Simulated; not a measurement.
# O6Cr2, r2SCAN with spin-orbit coupling: a self-consistent calculation at fixed positions

Program: an electronic-structure code (development build), plane waves with its own PAW datasets. The cell is strained, with displaced atoms. It was generated, and needn't be a real material.

## Input

Lengths are in Å, energies in eV and positions fractional. Keys for the starting density, mixing and convergence are left out.

```yaml
crystal:
  lattice:
    - [2.38382321, 4.2973435, 0.00816404]
    - [2.41805449, -4.31650133, 0.00368657]
    - [-0.01421132, -0.00300504, -5.84198799]
  atoms:
    - { symbol: O, position: [0.13615408, 0.45677232, 0.7619968] }
    - { symbol: O, position: [0.477088, 0.154554, 0.24408074] }
    - { symbol: Cr, position: [0.90756517, 0.12787566, 0.74859924], spin: 3, spin_axis: [-0.00243, -0.00051, -1.0] }
    - { symbol: Cr, position: [0.08518497, 0.89328597, 0.26169088], spin: 3, spin_axis: [-0.00243, -0.00051, -1.0] }
    - { symbol: O, position: [0.89446311, 0.88559876, 0.00492635] }
    - { symbol: O, position: [0.88762672, 0.89426176, 0.50577793] }
    - { symbol: O, position: [0.65912346, 0.19548674, 0.74064471] }
    - { symbol: O, position: [0.21821282, 0.65577754, 0.24680649] }
kpoints:
  mp_grid: { grid: [4, 4, 3], shift: [0.5, 0.5, 0.0] }
magnetization:
  noncollinear: true
  spin_orbit: true
scf:
  occupations: { method: cold, width: 0.0313 }
hamiltonian:
  pseudopotentials: { kind: paw_fr }
  xc: r2scan
basis:
  ecutwfc: 500
```

## Result

- Free energy: -10167.8592 eV per cell, -1270.9824 eV per atom (its zero depends on the PAW datasets)
- Energy extrapolated to zero smearing: -10167.8592 eV per cell
- Valence electrons: 64
- k-points at the start of the run: 48
- Spin: spinor wavefunctions, with every site's spin moment under 0.01 μB

Electrons near each atom are the smooth valence density's integral over a sphere (radii in Å: O 0.95, Cr 1.40). The spheres may overlap, only waves up to 11 Å⁻¹ are summed, and the values aren't ionic charges.

| Atom | Electrons |
|---|---|
| O 1 | 6.05 |
| O 2 | 5.57 |
| Cr 3 | 17.82 |
| Cr 4 | 16.04 |
| O 5 | 5.69 |
| O 6 | 5.76 |
| O 7 | 6.01 |
| O 8 | 5.62 |

Long-wave Fourier components of the smooth valence density, as the integral over the cell of the density times exp(-iG·r), in electrons:

| h k l | d, Å | Re | Im |
|---|---|---|---|
| 0 0 1 | 5.842 | -0.55 | -0.10 |
| 1 -1 0 | 4.307 | 2.01 | 1.26 |
| 0 1 0 | 4.208 | 20.8 | -0.62 |
| 1 0 0 | 4.180 | 22.8 | 1.63 |
| 1 -1 -1 | 3.468 | 24.4 | 2.16 |
| 1 -1 1 | 3.465 | -25.0 | -1.43 |
| 0 1 -1 | 3.421 | -20.1 | 3.75 |
| 0 1 1 | 3.409 | 17.7 | -3.90 |
| 1 0 -1 | 3.407 | 15.9 | -4.64 |
| 1 0 1 | 3.392 | -16.5 | 3.69 |
| 0 0 2 | 2.921 | -26.3 | 0.19 |
| 1 -2 0 | 2.473 | 3.90 | -14.6 |
| 2 -1 0 | 2.456 | 7.38 | 12.3 |
| 1 -1 -2 | 2.419 | 13.3 | -1.47 |

This state isn't known to be the ground state.
